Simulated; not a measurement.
# Ru2O6Rb2, PBEsol +U: a self-consistent calculation at fixed positions

Program: an electronic-structure code (development build), plane waves with its own PAW datasets. The cell is a known structure type with other elements put in, at an estimated volume. It was generated, and needn't be a real material.

## Input

Lengths are in Å, energies in eV and positions fractional. Keys for the starting density, mixing and convergence are left out.

```yaml
crystal:
  lattice:
    - [3.93177539, 0.0, 0.0]
    - [0.0, 3.93177539, 0.0]
    - [0.0, 0.0, 7.86355078]
  atoms:
    - { symbol: Ru, position: [0.0, 0.0, 0.0], spin: 3.0 }
    - { symbol: Ru, position: [0.0, 0.0, 0.5], spin: 3.0 }
    - { symbol: O, position: [0.5, 0.0, 0.0] }
    - { symbol: O, position: [0.5, 0.0, 0.5] }
    - { symbol: O, position: [0.0, 0.5, 0.0] }
    - { symbol: O, position: [0.0, 0.5, 0.5] }
    - { symbol: O, position: [0.0, 0.0, 0.25] }
    - { symbol: O, position: [0.0, 0.0, 0.75] }
    - { symbol: Rb, position: [0.5, 0.5, 0.25] }
    - { symbol: Rb, position: [0.5, 0.5, 0.75] }
kpoints:
  mp_grid: { grid: [5, 5, 3], shift: [0.5, 0.5, 0.0] }
magnetization:
  spin_polarized: true
scf:
  occupations: { method: fermi_dirac, width: 0.0377 }
hamiltonian:
  pseudopotentials: { kind: paw }
  xc: pbesol
  hubbard:
    projectors: all-electron-ortho-atomic
    sites: [{ species: Ru, l: d, u_eff: 1.18 }]
basis:
  ecutwfc: 420
```

## Result

- Free energy: -21425.7897 eV per cell, -2142.5790 eV per atom (its zero depends on the PAW datasets)
- Energy extrapolated to zero smearing: -21425.7760 eV per cell
- Valence electrons: 86
- k-points at the start of the run: 38 (the crystal's symmetry wasn't imposed)
- Spin: collinear, with every site's spin moment under 0.01 μB

Electrons near each atom are the smooth valence density's integral over a sphere (radii in Å: Ru 1.40, O 0.95, Rb 1.40). The spheres may overlap, only waves up to 11 Å⁻¹ are summed, and the values aren't ionic charges.

| Atom | Electrons |
|---|---|
| Ru 1 | 15.76 |
| Ru 2 | 15.76 |
| O 3 | 5.65 |
| O 4 | 5.65 |
| O 5 | 5.65 |
| O 6 | 5.65 |
| O 7 | 5.65 |
| O 8 | 5.65 |
| Rb 9 | 7.60 |
| Rb 10 | 7.60 |

Long-wave Fourier components of the smooth valence density, as its integral over the cell times exp(-iG·r), in electrons:

| h k l | d, Å | Re | Im |
|---|---|---|---|
| 0 0 2 | 3.932 | 21.7 | 0.00 |
| 0 1 0 | 3.932 | 21.8 | 0.00 |
| 1 0 0 | 3.932 | 21.8 | 0.00 |
| 0 1 2 | 2.780 | 16.6 | 0.00 |
| 0 1 -2 | 2.780 | 16.6 | 0.00 |
| 1 0 2 | 2.780 | 16.6 | 0.00 |
| 1 0 -2 | 2.780 | 16.6 | 0.00 |
| 1 1 0 | 2.780 | 16.5 | 0.00 |
| 1 -1 0 | 2.780 | 16.5 | 0.00 |
| 1 1 2 | 2.270 | -12.2 | 0.00 |
| 1 1 -2 | 2.270 | -12.2 | 0.00 |
| 1 -1 2 | 2.270 | -12.2 | 0.00 |
| 1 -1 -2 | 2.270 | -12.2 | 0.00 |
| 0 0 4 | 1.966 | 31.9 | 0.00 |

This state isn't known to be the ground state.
